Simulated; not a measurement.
# KF6FeRb2, PBE +U: a self-consistent calculation at fixed positions

Program: an electronic-structure code (development build), plane waves with its own PAW datasets. The cell is a known structure type with other elements put in, at an estimated volume. It was generated, and needn't be a real material.

## Input

Lengths are in Å, energies in eV and positions fractional. Keys for the starting density, mixing and convergence are left out.

```yaml
crystal:
  lattice:
    - [0.0, 4.467464, 4.467464]
    - [4.467464, 0.0, 4.467464]
    - [4.467464, 4.467464, 0.0]
  atoms:
    - { symbol: K, position: [0.5, 0.5, 0.5] }
    - { symbol: F, position: [0.776, 0.224, 0.224] }
    - { symbol: F, position: [0.224, 0.776, 0.224] }
    - { symbol: F, position: [0.224, 0.776, 0.776] }
    - { symbol: F, position: [0.776, 0.224, 0.776] }
    - { symbol: F, position: [0.224, 0.224, 0.776] }
    - { symbol: F, position: [0.776, 0.776, 0.224] }
    - { symbol: Fe, position: [0.0, 0.0, 0.0], spin: 4.0 }
    - { symbol: Rb, position: [0.25, 0.25, 0.25] }
    - { symbol: Rb, position: [0.75, 0.75, 0.75] }
kpoints:
  mp_grid: { grid: [4, 4, 4], shift: [0.0, 0.0, 0.0] }
magnetization:
  spin_polarized: true
scf:
  occupations: { method: fermi_dirac }
hamiltonian:
  pseudopotentials: { kind: paw }
  xc: pbe
  hubbard:
    sites: [{ species: Fe, l: d, u_eff: 5.49 }]
    projectors: all-electron-ortho-atomic
basis:
  ecutwfc: 420
```

## Result

- Free energy: -17410.7863 eV per cell, -1741.0786 eV per atom (its zero depends on the PAW datasets)
- Energy extrapolated to zero smearing: -17410.7863 eV per cell
- Valence electrons: 85
- k-points at the start of the run: 8
- Spin: collinear
- Total spin moment of the cell: about 5.0 μB

Electrons near each atom are the smooth valence density's integral over a sphere (radii in Å: K 1.40, F 0.96, Fe 1.40, Rb 1.40). The spheres may overlap, only waves up to 11 Å⁻¹ are summed, and the values aren't ionic charges. The spin moments are the program's own, from other spheres that don't overlap.

| Atom | Electrons | Spin moment, μB |
|---|---|---|
| K 1 | 7.96 | 0.01 |
| F 2 | 6.70 | 0.08 |
| F 3 | 6.70 | 0.08 |
| F 4 | 6.70 | 0.08 |
| F 5 | 6.70 | 0.08 |
| F 6 | 6.70 | 0.08 |
| F 7 | 6.70 | 0.08 |
| Fe 8 | 15.47 | 4.10 |
| Rb 9 | 7.44 | 0.00 |
| Rb 10 | 7.44 | 0.00 |

Eigenvalues of the Hubbard occupation matrices (spin up; spin down):

- Fe 8 3d: 0.99 0.99 1.00 1.00 1.00; 0.07 0.07 0.07 0.22 0.22

Long-wave Fourier components of the smooth valence density, as its integral over the cell times exp(-iG·r), in electrons:

| h k l | d, Å | Re | Im |
|---|---|---|---|
| 0 0 1 | 5.159 | 12.9 | 0.00 |
| 0 1 0 | 5.159 | 12.9 | 0.00 |
| 1 0 0 | 5.159 | 12.9 | 0.00 |
| 1 1 1 | 5.159 | 12.9 | 0.00 |
| 0 1 1 | 4.468 | 21.1 | 0.00 |
| 1 0 1 | 4.468 | 21.1 | 0.00 |
| 1 1 0 | 4.468 | 21.1 | 0.00 |
| 1 2 1 | 3.159 | 15.4 | 0.00 |
| 2 1 1 | 3.159 | 15.4 | 0.00 |
| 0 1 -1 | 3.159 | 15.4 | 0.00 |
| 1 0 -1 | 3.159 | 15.4 | 0.00 |
| 1 1 2 | 3.159 | 15.4 | 0.00 |
| 1 -1 0 | 3.159 | 15.4 | 0.00 |
| 0 1 2 | 2.694 | 4.27 | 0.00 |

This state isn't known to be the ground state.
